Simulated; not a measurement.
# I6Rb2Pd, a composed functional: a self-consistent calculation at fixed positions

Program: an electronic-structure code (development build), plane waves with its own PAW datasets. The cell is a slab in vacuum. It was generated, and needn't be a real material.

## Input

Lengths are in Å, energies in eV and positions fractional. Keys for the starting density, mixing and convergence are left out.

```yaml
crystal:
  lattice:
    - [7.872949, 0.0, 0.0]
    - [-2.186538, -7.791351, 0.0]
    - [0.0, 0.0, 15.564791]
  atoms:
    - { symbol: I, position: [0.073966, 0.089107, 0.070917] }
    - { symbol: I, position: [0.352411, 0.76824, 0.32441] }
    - { symbol: I, position: [0.563851, 0.56282, 0.132883] }
    - { symbol: I, position: [0.780698, 0.339963, 0.306645] }
    - { symbol: Rb, position: [0.606145, 0.114596, 0.100715] }
    - { symbol: Rb, position: [0.081535, 0.606306, 0.118984] }
    - { symbol: I, position: [0.971184, 0.910684, 0.333624] }
    - { symbol: I, position: [0.245971, 0.228418, 0.324674] }
    - { symbol: Pd, position: [0.594228, 0.559845, 0.321796] }
kpoints:
  mp_grid: { grid: [3, 3, 1], shift: [0.0, 0.0, 0.0] }
magnetization:
  spin_polarized: false
scf:
  occupations: { method: fermi_dirac, width: 0.0388 }
  lower_state_search: "off"
hamiltonian:
  pseudopotentials: { kind: paw }
  xc: { exchange: b88, correlation: pbe }
basis:
  ecutwfc: 420
```

## Result

- Free energy: -58764.3367 eV per cell, -6529.3707 eV per atom (its zero depends on the PAW datasets)
- Energy extrapolated to zero smearing: -58764.3190 eV per cell
- Valence electrons: 138
- k-points at the start of the run: 5
- Spin: not polarised

Electrons near each atom are the smooth valence density's integral over a sphere (radii in Å: I 1.40, Rb 1.40, Pd 1.40). The spheres may overlap, only waves up to 11 Å⁻¹ are summed, and the values aren't ionic charges.

| Atom | Electrons |
|---|---|
| I 1 | 15.09 |
| I 2 | 15.02 |
| I 3 | 15.03 |
| I 4 | 15.08 |
| Rb 5 | 7.43 |
| Rb 6 | 7.43 |
| I 7 | 14.97 |
| I 8 | 14.95 |
| Pd 9 | 16.97 |

Long-wave Fourier components of the smooth valence density, as its integral over the cell times exp(-iG·r), in electrons:

| h k l | d, Å | Re | Im |
|---|---|---|---|
| 0 0 1 | 15.565 | 2.48 | -106 |
| 0 1 0 | 7.791 | -8.07 | -1.43 |
| 0 0 2 | 7.782 | -37.2 | 19.0 |
| 1 0 0 | 7.580 | -4.06 | -0.65 |
| 0 1 1 | 6.967 | 5.41 | 6.11 |
| 0 1 -1 | 6.967 | 2.45 | -18.7 |
| 1 0 1 | 6.815 | 6.37 | 8.53 |
| 1 0 -1 | 6.815 | 2.61 | -7.38 |
| 1 -1 0 | 6.359 | 33.4 | -8.60 |
| 1 -1 1 | 5.887 | -4.74 | -19.3 |
| 1 -1 -1 | 5.887 | 11.2 | 26.3 |
| 0 1 2 | 5.506 | 13.2 | -3.65 |
| 0 1 -2 | 5.506 | 20.7 | -5.79 |
| 1 0 2 | 5.430 | 15.9 | -6.29 |

This state isn't known to be the ground state.
